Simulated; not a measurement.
# NaEuS2, LDA: a self-consistent calculation at fixed positions

Program: an electronic-structure code (development build), plane waves with its own PAW datasets. The cell is a known structure type with other elements put in, at an estimated volume. It was generated, and needn't be a real material.

## Input

Lengths are in Å, energies in eV and positions fractional. Keys for the starting density, mixing and convergence are left out.

```yaml
crystal:
  lattice:
    - [1.97426135, 3.41951826, 0.0]
    - [-1.97426135, 3.41951826, 0.0]
    - [0.0, -2.27967818, 6.9967505]
  atoms:
    - { symbol: Na, position: [0.0, 0.0, 0.0] }
    - { symbol: Eu, position: [0.5, 0.5, 0.5], spin: 7, spin_axis: [1.0, 0.0, 0.0] }
    - { symbol: S, position: [0.2352, 0.2352, 0.7056] }
    - { symbol: S, position: [0.7648, 0.7648, 0.2944] }
kpoints:
  mp_grid: { grid: [5, 5, 3], shift: [0.5, 0.5, 0.0] }
magnetization:
  noncollinear: true
  spin_orbit: false
  spin_spiral: { q: [0.0, 0.0, 0.0] }
scf:
  occupations: { method: gaussian, width: 0.2494 }
hamiltonian:
  pseudopotentials: { kind: paw }
  xc: lda
basis:
  ecutwfc: 420
```

## Result

- Free energy: -11777.7310 eV per cell, -2944.4327 eV per atom (its zero depends on the PAW datasets)
- Energy extrapolated to zero smearing: -11777.6733 eV per cell
- Valence electrons: 38
- k-points at the start of the run: 24
- Spin: spinor wavefunctions

Electrons near each atom are the smooth valence density's integral over a sphere (radii in Å: Na 1.40, Eu 1.40, S 1.32). The spheres may overlap, only waves up to 11 Å⁻¹ are summed, and the values aren't ionic charges. The spin moments are the program's own, under a smooth weight round each atom that overlaps its neighbours', so an atom can show some of a neighbour's spin and they needn't add up to the total. Each is in the spiral's frame at its atom.

| Atom | Electrons | Spin moment (x, y, z), μB |
|---|---|---|
| Na 1 | 8.19 | -0.01, 0.00, 0.00 |
| Eu 2 | 14.88 | 5.97, 0.00, 0.00 |
| S 3 | 5.37 | -0.11, 0.00, 0.00 |
| S 4 | 5.37 | -0.11, 0.00, 0.00 |

Long-wave Fourier components of the smooth valence density, as its integral over the cell times exp(-iG·r), in electrons:

| h k l | d, Å | Re | Im |
|---|---|---|---|
| 0 0 1 | 6.997 | -9.54 | 0.00 |
| 0 0 2 | 3.498 | 12.2 | 0.00 |
| 0 1 0 | 3.375 | -3.04 | 0.00 |
| 1 0 0 | 3.375 | -3.04 | 0.00 |
| 1 1 -1 | 3.375 | -3.04 | 0.00 |
| 1 1 0 | 3.251 | 11.2 | 0.00 |
| 0 1 -1 | 3.251 | 11.2 | 0.00 |
| 1 0 -1 | 3.251 | 11.2 | 0.00 |
| 0 1 1 | 2.865 | 20.3 | 0.00 |
| 1 0 1 | 2.865 | 20.3 | 0.00 |
| 1 1 -2 | 2.865 | 20.3 | 0.00 |
| 0 1 -2 | 2.651 | -0.36 | 0.00 |
| 1 0 -2 | 2.651 | -0.36 | 0.00 |
| 1 1 1 | 2.651 | -0.36 | 0.00 |

This state isn't known to be the ground state.
